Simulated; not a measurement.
# TiS2Li, PBE0: a self-consistent calculation at fixed positions

Program: an electronic-structure code (development build), plane waves with its own PAW datasets. The cell is strained, with displaced atoms. It was generated, and needn't be a real material.

## Input

Lengths are in Å, energies in eV and positions fractional. Keys for the starting density, mixing and convergence are left out.

```yaml
crystal:
  lattice:
    - [3.335148, -0.046903, 0.016631]
    - [-1.708193, 2.831717, -0.003116]
    - [0.027812, 0.010041, 5.621364]
  atoms:
    - { symbol: Ti, position: [0.006741, 0.024157, 0.97056], spin: 1.0 }
    - { symbol: S, position: [0.361304, 0.691418, 0.280188], spin: 0.0 }
    - { symbol: S, position: [0.680776, 0.28967, 0.73231], spin: 0.0 }
    - { symbol: Li, position: [0.01186, 0.984358, 0.527716], spin: 0.0 }
kpoints:
  mp_grid: { grid: [4, 4, 2], shift: [0, 0, 0] }
magnetization:
  spin_polarized: true
scf:
  occupations: { method: fermi_dirac }
hamiltonian:
  pseudopotentials: { kind: paw }
  xc: pbe0
basis:
  ecutwfc: 420
```

## Result

The hybrid ran on the mesh above. Its free energy and density were then corrected to a 6×6×3 mesh, by adding the change that a PBE run showed between the two meshes.

- Free energy: -4514.1392 eV per cell, -1128.5348 eV per atom (its zero depends on the PAW datasets)
- Valence electrons: 27
- k-points at the start of the run: 20
- Spin: collinear
- Total spin moment of the cell: about 0.1 μB

Electrons near each atom are the smooth valence density's integral over a sphere (radii in Å: Ti 1.40, S 1.32, Li 1.40). The spheres may overlap, only waves up to 11 Å⁻¹ are summed, and the values aren't ionic charges. The spin moments are the program's own, from other spheres that don't overlap.

| Atom | Electrons | Spin moment, μB |
|---|---|---|
| Ti 1 | 11.22 | 0.08 |
| S 2 | 5.46 | -0.01 |
| S 3 | 5.78 | 0.00 |
| Li 4 | 3.90 | 0.00 |

Long-wave Fourier components of the smooth valence density, as its integral over the cell times exp(-iG·r), in electrons:

| h k l | d, Å | Re | Im |
|---|---|---|---|
| 0 0 1 | 5.621 | 6.01 | 2.30 |
| 1 -1 0 | 2.903 | 5.70 | 1.07 |
| 1 0 0 | 2.831 | 6.20 | -0.06 |
| 0 0 2 | 2.811 | 3.47 | 2.23 |
| 0 1 0 | 2.807 | 7.19 | -0.97 |
| 1 -1 1 | 2.587 | 7.68 | 1.69 |
| 1 -1 -1 | 2.572 | 1.99 | -0.05 |
| 1 0 1 | 2.539 | 1.68 | 1.83 |
| 1 0 -1 | 2.518 | 7.66 | -1.89 |
| 0 1 1 | 2.515 | 8.10 | 0.42 |
| 0 1 -1 | 2.508 | 0.90 | -2.87 |
| 1 -1 2 | 2.026 | 6.25 | 1.31 |
| 1 -1 -2 | 2.013 | 7.47 | -1.08 |
| 1 0 2 | 2.005 | 7.04 | 0.62 |

This state isn't known to be the ground state. A hybrid can settle in a wrong state on a partly filled d or f shell, so these values are doubtful.
